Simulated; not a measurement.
# Li2O8P2Ni2, r2SCAN: a self-consistent calculation at fixed positions

Program: an electronic-structure code (development build), plane waves with its own PAW datasets. The cell is a slab in vacuum. It was generated, and needn't be a real material.

## Input

Lengths are in Å, energies in eV and positions fractional. Keys for the starting density, mixing and convergence are left out.

```yaml
crystal:
  lattice:
    - [4.763737, 0.0, 0.0]
    - [-1.88546, -4.372647, 0.0]
    - [0.0, 0.0, 15.036662]
  atoms:
    - { symbol: Li, position: [0.322955, 0.671987, 0.040708] }
    - { symbol: Li, position: [0.685883, 0.318784, 0.240913] }
    - { symbol: O, position: [0.755543, 0.253141, 0.122953] }
    - { symbol: O, position: [0.248964, 0.742109, 0.318673] }
    - { symbol: O, position: [0.256967, 0.751703, 0.161834] }
    - { symbol: O, position: [0.761789, 0.239354, 0.355326] }
    - { symbol: P, position: [0.659526, 0.360767, 0.041785] }
    - { symbol: P, position: [0.355425, 0.658582, 0.237519] }
    - { symbol: O, position: [0.761036, 0.704877, 0.039458] }
    - { symbol: O, position: [0.263621, 0.325753, 0.237472] }
    - { symbol: O, position: [0.702291, 0.758606, 0.236165] }
    - { symbol: O, position: [0.311769, 0.244559, 0.039293] }
    - { symbol: Ni, position: [0.010762, 0.004645, 0.134949] }
    - { symbol: Ni, position: [0.016666, 0.992173, 0.336991] }
kpoints:
  mp_grid: { grid: [4, 4, 1], shift: [0.0, 0.0, 0.0] }
magnetization:
  spin_polarized: false
scf:
  occupations: { method: methfessel_paxton, width: 0.1481 }
  lower_state_search: "off"
hamiltonian:
  pseudopotentials: { kind: paw }
  xc: r2scan
basis:
  ecutwfc: 500
```

## Result

- Free energy: -18165.1563 eV per cell, -1297.5112 eV per atom (its zero depends on the PAW datasets)
- Energy extrapolated to zero smearing: -18165.1525 eV per cell
- Valence electrons: 100
- k-points at the start of the run: 10
- Spin: not polarised

Electrons near each atom are the smooth valence density's integral over a sphere (radii in Å: Li 1.40, O 0.95, P 1.39, Ni 1.38). The spheres may overlap, only waves up to 11 Å⁻¹ are summed, and the values aren't ionic charges.

| Atom | Electrons |
|---|---|
| Li 1 | 3.20 |
| Li 2 | 3.92 |
| O 3 | 6.01 |
| O 4 | 6.02 |
| O 5 | 6.17 |
| O 6 | 5.43 |
| P 7 | 8.96 |
| P 8 | 11.87 |
| O 9 | 5.92 |
| O 10 | 6.01 |
| O 11 | 5.95 |
| O 12 | 5.91 |
| Ni 13 | 17.63 |
| Ni 14 | 17.32 |

Long-wave Fourier components of the smooth valence density, as its integral over the cell times exp(-iG·r), in electrons:

| h k l | d, Å | Re | Im |
|---|---|---|---|
| 0 0 1 | 15.037 | 24.1 | -72.1 |
| 0 0 2 | 7.518 | -19.5 | -14.3 |
| 0 0 3 | 5.012 | 12.0 | -10.5 |
| 1 0 0 | 4.374 | 22.3 | -2.10 |
| 0 1 0 | 4.373 | 22.0 | 0.62 |
| 1 0 1 | 4.200 | -5.89 | -18.3 |
| 1 0 -1 | 4.200 | 1.49 | 19.8 |
| 0 1 1 | 4.199 | 0.35 | -19.8 |
| 0 1 -1 | 4.199 | -4.56 | 18.0 |
| 1 -1 0 | 3.979 | 23.9 | -1.73 |
| 1 -1 1 | 3.847 | 11.1 | -19.6 |
| 1 -1 -1 | 3.847 | 7.34 | 12.4 |
| 1 0 2 | 3.781 | -7.74 | 7.22 |
| 1 0 -2 | 3.781 | -7.72 | 4.66 |

This state isn't known to be the ground state.
